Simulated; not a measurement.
# La2Ag2Sb2, revPBE: a self-consistent calculation at fixed positions

Program: an electronic-structure code (development build), plane waves with its own PAW datasets. The cell is a known structure type with other elements put in, then strained and with its atoms displaced. It was generated, and needn't be a real material.

## Input

Lengths are in Å, energies in eV and positions fractional. Keys for the starting density, mixing and convergence are left out.

```yaml
crystal:
  lattice:
    - [4.731237, 0.04059, -0.04831]
    - [-2.330467, 4.131923, 0.054398]
    - [-0.088439, 0.063928, 8.482488]
  atoms:
    - { symbol: La, position: [0.026184, 0.027553, 0.981882] }
    - { symbol: La, position: [0.021555, 0.00898, 0.492603] }
    - { symbol: Ag, position: [0.348644, 0.689324, 0.753885] }
    - { symbol: Ag, position: [0.62152, 0.315588, 0.25255] }
    - { symbol: Sb, position: [0.332553, 0.608709, 0.247183] }
    - { symbol: Sb, position: [0.668213, 0.334581, 0.751365] }
kpoints:
  mp_grid: { grid: [4, 4, 2], shift: [0.0, 0.5, 0.5] }
magnetization:
  spin_polarized: false
scf:
  occupations: { method: gaussian, width: 0.2329 }
  lower_state_search: "off"
hamiltonian:
  pseudopotentials: { kind: paw }
  xc: revpbe
basis:
  ecutwfc: 420
```

## Result

- Free energy: -40691.4371 eV per cell, -6781.9062 eV per atom (its zero depends on the PAW datasets)
- Energy extrapolated to zero smearing: -40691.3600 eV per cell
- Valence electrons: 90
- k-points at the start of the run: 16
- Spin: not polarised

Electrons near each atom are the smooth valence density's integral over a sphere (radii in Å: La 1.40, Ag 1.40, Sb 1.40). The spheres may overlap, only waves up to 11 Å⁻¹ are summed, and the values aren't ionic charges.

| Atom | Electrons |
|---|---|
| La 1 | 8.17 |
| La 2 | 8.16 |
| Ag 3 | 18.16 |
| Ag 4 | 18.24 |
| Sb 5 | 13.30 |
| Sb 6 | 13.23 |

Long-wave Fourier components of the smooth valence density, as its integral over the cell times exp(-iG·r), in electrons:

| h k l | d, Å | Re | Im |
|---|---|---|---|
| 0 0 1 | 8.480 | 0.47 | 0.63 |
| 0 0 2 | 4.240 | -40.6 | 3.08 |
| 0 1 0 | 4.151 | -13.8 | -3.83 |
| 1 0 0 | 4.141 | -18.6 | -3.71 |
| 1 -1 0 | 4.080 | -8.58 | -0.53 |
| 0 1 1 | 3.751 | -11.3 | 3.57 |
| 1 0 -1 | 3.737 | -3.81 | -3.15 |
| 1 -1 -1 | 3.713 | 6.16 | 7.09 |
| 0 1 -1 | 3.707 | 10.6 | -3.62 |
| 1 0 1 | 3.705 | 3.37 | 1.76 |
| 1 -1 1 | 3.640 | -6.54 | -4.83 |
| 0 1 2 | 2.989 | 28.9 | 2.04 |
| 1 0 -2 | 2.978 | 32.6 | -0.28 |
| 1 -1 -2 | 2.978 | 24.2 | -0.85 |

This state isn't known to be the ground state.
